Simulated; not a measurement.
# ReO6MgSr2, revPBE +U: a self-consistent calculation at fixed positions

Program: an electronic-structure code (development build), plane waves with its own PAW datasets. The cell is strained, with displaced atoms. It was generated, and needn't be a real material.

## Input

Lengths are in Å, energies in eV and positions fractional. Keys for the starting density, mixing and convergence are left out.

```yaml
crystal:
  lattice:
    - [0.173866, 5.45553, -0.101755]
    - [5.611715, 0.173866, -0.060093]
    - [2.935525, 2.88706, -4.068301]
  atoms:
    - { symbol: Re, position: [0.004031, 0.98174, 0.006309], spin: 2.0 }
    - { symbol: O, position: [0.284796, 0.257681, 0.960454] }
    - { symbol: O, position: [0.262343, 0.731248, 0.999588] }
    - { symbol: O, position: [0.740677, 0.745565, 0.004727] }
    - { symbol: O, position: [0.740076, 0.238537, 0.012793] }
    - { symbol: Mg, position: [0.493177, 0.492665, 0.0188] }
    - { symbol: O, position: [0.19879, 0.221143, 0.526994] }
    - { symbol: O, position: [0.78864, 0.741306, 0.476585] }
    - { symbol: Sr, position: [0.757208, 0.252691, 0.491635] }
    - { symbol: Sr, position: [0.275372, 0.761557, 0.480655] }
kpoints:
  mp_grid: { grid: [4, 4, 5], shift: [0.5, 0.0, 0.0] }
magnetization:
  spin_polarized: true
scf:
  occupations: { method: fermi_dirac }
  lower_state_search: "off"
hamiltonian:
  pseudopotentials: { kind: paw }
  xc: revpbe
  hubbard:
    projectors: atomic
    sites: [{ l: d, u_eff: 3.84, site: 0 }]
    double_counting: amf
basis:
  ecutwfc: 420
```

## Result

- Free energy: -23321.8649 eV per cell, -2332.1865 eV per atom (its zero depends on the PAW datasets)
- Energy extrapolated to zero smearing: -23321.8413 eV per cell
- Valence electrons: 81
- k-points at the start of the run: 40
- Spin: collinear
- Total spin moment of the cell: about -0.9 μB

Electrons near each atom are the smooth valence density's integral over a sphere (radii in Å: Re 1.40, O 0.95, Mg 1.40, Sr 1.40). The spheres may overlap, only waves up to 11 Å⁻¹ are summed, and the values aren't ionic charges. The spin moments are the program's own, from other spheres that don't overlap.

| Atom | Electrons | Spin moment, μB |
|---|---|---|
| Re 1 | 14.37 | -0.36 |
| O 2 | 5.69 | -0.04 |
| O 3 | 5.80 | -0.04 |
| O 4 | 5.73 | -0.03 |
| O 5 | 5.75 | -0.04 |
| Mg 6 | 10.55 | 0.00 |
| O 7 | 5.76 | -0.02 |
| O 8 | 5.75 | -0.04 |
| Sr 9 | 8.07 | 0.00 |
| Sr 10 | 8.06 | 0.00 |

Eigenvalues of the Hubbard occupation matrices (spin up; spin down):

- Re 1 5d: 0.51 0.58 0.58 0.65 0.67; 0.59 0.62 0.65 0.67 0.95

Long-wave Fourier components of the smooth valence density, as its integral over the cell times exp(-iG·r), in electrons:

| h k l | d, Å | Re | Im |
|---|---|---|---|
| 0 1 1 | 4.626 | 4.24 | 1.62 |
| 1 0 1 | 4.573 | 1.37 | -0.08 |
| 0 1 0 | 4.541 | 3.00 | 0.86 |
| 1 0 0 | 4.423 | 2.54 | -0.31 |
| 1 1 1 | 4.032 | 15.8 | 2.83 |
| 0 0 1 | 3.985 | 16.2 | -1.59 |
| 1 -1 0 | 3.789 | 15.6 | -1.16 |
| 1 1 2 | 2.894 | 14.9 | -2.99 |
| 0 2 1 | 2.801 | 14.0 | 1.05 |
| 1 1 0 | 2.778 | 14.6 | 0.28 |
| 1 -1 1 | 2.762 | 14.0 | 0.41 |
| 1 -1 -1 | 2.730 | 13.9 | -1.51 |
| 2 0 1 | 2.723 | 13.0 | -0.41 |
| 1 2 2 | 2.459 | -1.52 | 1.16 |

This state isn't known to be the ground state.
